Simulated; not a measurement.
# I8Au2Li2, r2SCAN: a self-consistent calculation at fixed positions

Program: an electronic-structure code (development build), plane waves with its own PAW datasets. The cell is disordered. It was generated, and needn't be a real material.

## Input

Lengths are in Å, energies in eV and positions fractional. Keys for the starting density, mixing and convergence are left out.

```yaml
crystal:
  lattice:
    - [7.174991, -1.044123, 2.173127]
    - [-1.548995, 6.742885, -1.457748]
    - [-0.267032, 0.745167, 8.436029]
  atoms:
    - { symbol: I, position: [0.002012, 0.604855, 0.103083] }
    - { symbol: I, position: [0.526936, 0.508744, 0.283316] }
    - { symbol: I, position: [0.835743, 0.631107, 0.523841] }
    - { symbol: I, position: [0.526031, 0.150798, 0.582487] }
    - { symbol: Au, position: [0.930711, 0.235969, 0.822581] }
    - { symbol: Au, position: [0.225872, 0.9894, 0.331592] }
    - { symbol: I, position: [0.687054, 0.07582, 0.191039] }
    - { symbol: I, position: [0.249043, 0.654178, 0.618936] }
    - { symbol: I, position: [0.323644, 0.333858, 0.966387] }
    - { symbol: I, position: [0.746445, 0.73699, 0.910158] }
    - { symbol: Li, position: [0.054459, 0.332928, 0.350725] }
    - { symbol: Li, position: [0.422233, 0.925316, 0.920023] }
kpoints:
  mp_grid: { grid: [3, 3, 3], shift: [0.0, 0.5, 0.0] }
magnetization:
  spin_polarized: false
scf:
  occupations: { method: fermi_dirac }
  lower_state_search: "off"
hamiltonian:
  pseudopotentials: { kind: paw }
  xc: r2scan
basis:
  ecutwfc: 500
```

## Result

- Free energy: -86959.8257 eV per cell, -7246.6521 eV per atom (its zero depends on the PAW datasets)
- Energy extrapolated to zero smearing: -86959.6992 eV per cell
- Valence electrons: 180
- k-points at the start of the run: 14
- Spin: not polarised

Electrons near each atom are the smooth valence density's integral over a sphere (radii in Å: I 1.40, Au 1.40, Li 1.40). The spheres may overlap, only waves up to 11 Å⁻¹ are summed, and the values aren't ionic charges.

| Atom | Electrons |
|---|---|
| I 1 | 15.05 |
| I 2 | 14.99 |
| I 3 | 14.95 |
| I 4 | 15.01 |
| Au 5 | 17.55 |
| Au 6 | 17.57 |
| I 7 | 15.02 |
| I 8 | 15.02 |
| I 9 | 15.00 |
| I 10 | 14.99 |
| Li 11 | 2.25 |
| Li 12 | 2.25 |

Long-wave Fourier components of the smooth valence density, as the integral over the cell of the density times exp(-iG·r), in electrons:

| h k l | d, Å | Re | Im |
|---|---|---|---|
| 0 0 1 | 8.216 | 2.79 | -7.31 |
| 1 0 0 | 6.776 | -1.46 | 6.33 |
| 0 1 0 | 6.484 | -12.7 | -0.54 |
| 1 -1 0 | 5.970 | -4.56 | -15.7 |
| 1 0 1 | 5.895 | 9.26 | 22.1 |
| 1 -1 1 | 5.397 | -3.92 | 20.9 |
| 0 1 -1 | 5.139 | -10.4 | -3.10 |
| 0 1 1 | 5.042 | -1.45 | -16.6 |
| 1 0 -1 | 4.745 | 16.3 | -0.80 |
| 1 -1 -1 | 4.410 | 37.7 | 29.6 |
| 0 0 2 | 4.108 | 2.81 | 1.44 |
| 1 1 0 | 3.982 | -15.5 | 12.8 |
| 1 0 2 | 3.910 | 3.43 | 3.10 |
| 1 -1 2 | 3.774 | 3.67 | 25.2 |

This state isn't known to be the ground state.
